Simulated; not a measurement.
# Au3Y3In3, PBE: a self-consistent calculation at fixed positions

Program: an electronic-structure code (development build), plane waves with its own PAW datasets. The cell is strained, with displaced atoms. It was generated, and needn't be a real material.

## Input

Lengths are in Å, energies in eV and positions fractional. Keys for the starting density, mixing and convergence are left out.

```yaml
crystal:
  lattice:
    - [3.889034, 6.545817, 0.049329]
    - [-3.797262, 6.492833, -0.007497]
    - [0.028868, 0.012269, 3.980671]
  atoms:
    - { symbol: Au, position: [0.338449, 0.337466, 0.03287] }
    - { symbol: Au, position: [0.672383, 0.656774, 0.978734] }
    - { symbol: "Y", position: [0.561612, 0.401195, 0.553656] }
    - { symbol: "Y", position: [0.418883, 0.989215, 0.507894] }
    - { symbol: "Y", position: [0.030377, 0.593464, 0.470537] }
    - { symbol: Au, position: [0.974196, 0.004399, 0.537997] }
    - { symbol: In, position: [0.25409, 0.732676, 0.012004] }
    - { symbol: In, position: [0.709935, 0.02544, 0.015231] }
    - { symbol: In, position: [0.017341, 0.243975, 0.000158] }
kpoints:
  mp_grid: { grid: [3, 3, 5], shift: [0.0, 0.5, 0.5] }
magnetization:
  spin_polarized: false
scf:
  occupations: { method: fermi_dirac }
  lower_state_search: "off"
hamiltonian:
  pseudopotentials: { kind: paw }
  xc: pbe
basis:
  ecutwfc: 420
```

## Result

- Free energy: -67793.0707 eV per cell, -7532.5634 eV per atom (its zero depends on the PAW datasets)
- Energy extrapolated to zero smearing: -67792.9959 eV per cell
- Valence electrons: 129
- k-points at the start of the run: 23
- Spin: not polarised

Electrons near each atom are the smooth valence density's integral over a sphere (radii in Å: Au 1.40, Y 1.40, In 1.40). The spheres may overlap, only waves up to 11 Å⁻¹ are summed, and the values aren't ionic charges.

| Atom | Electrons |
|---|---|
| Au 1 | 18.15 |
| Au 2 | 17.89 |
| Y 3 | 8.96 |
| Y 4 | 8.86 |
| Y 5 | 8.91 |
| Au 6 | 18.00 |
| In 7 | 11.65 |
| In 8 | 11.69 |
| In 9 | 11.54 |

Long-wave Fourier components of the smooth valence density, as its integral over the cell times exp(-iG·r), in electrons:

| h k l | d, Å | Re | Im |
|---|---|---|---|
| 1 0 0 | 6.661 | 0.56 | -0.99 |
| 0 1 0 | 6.581 | 3.22 | -2.30 |
| 1 1 0 | 6.519 | 5.34 | 6.97 |
| 0 0 1 | 3.980 | 22.0 | 2.13 |
| 1 -1 0 | 3.843 | 21.8 | 8.68 |
| 2 1 0 | 3.806 | 24.3 | -6.00 |
| 1 2 0 | 3.761 | 23.0 | 4.31 |
| 1 0 1 | 3.441 | -19.6 | -0.09 |
| 0 1 -1 | 3.420 | -13.8 | -3.87 |
| 1 1 1 | 3.406 | -8.83 | 2.10 |
| 1 0 -1 | 3.393 | -9.46 | -1.33 |
| 0 1 1 | 3.392 | -16.5 | 0.90 |
| 1 1 -1 | 3.388 | -18.4 | -8.56 |
| 2 0 0 | 3.330 | 4.50 | -1.69 |

This state isn't known to be the ground state.
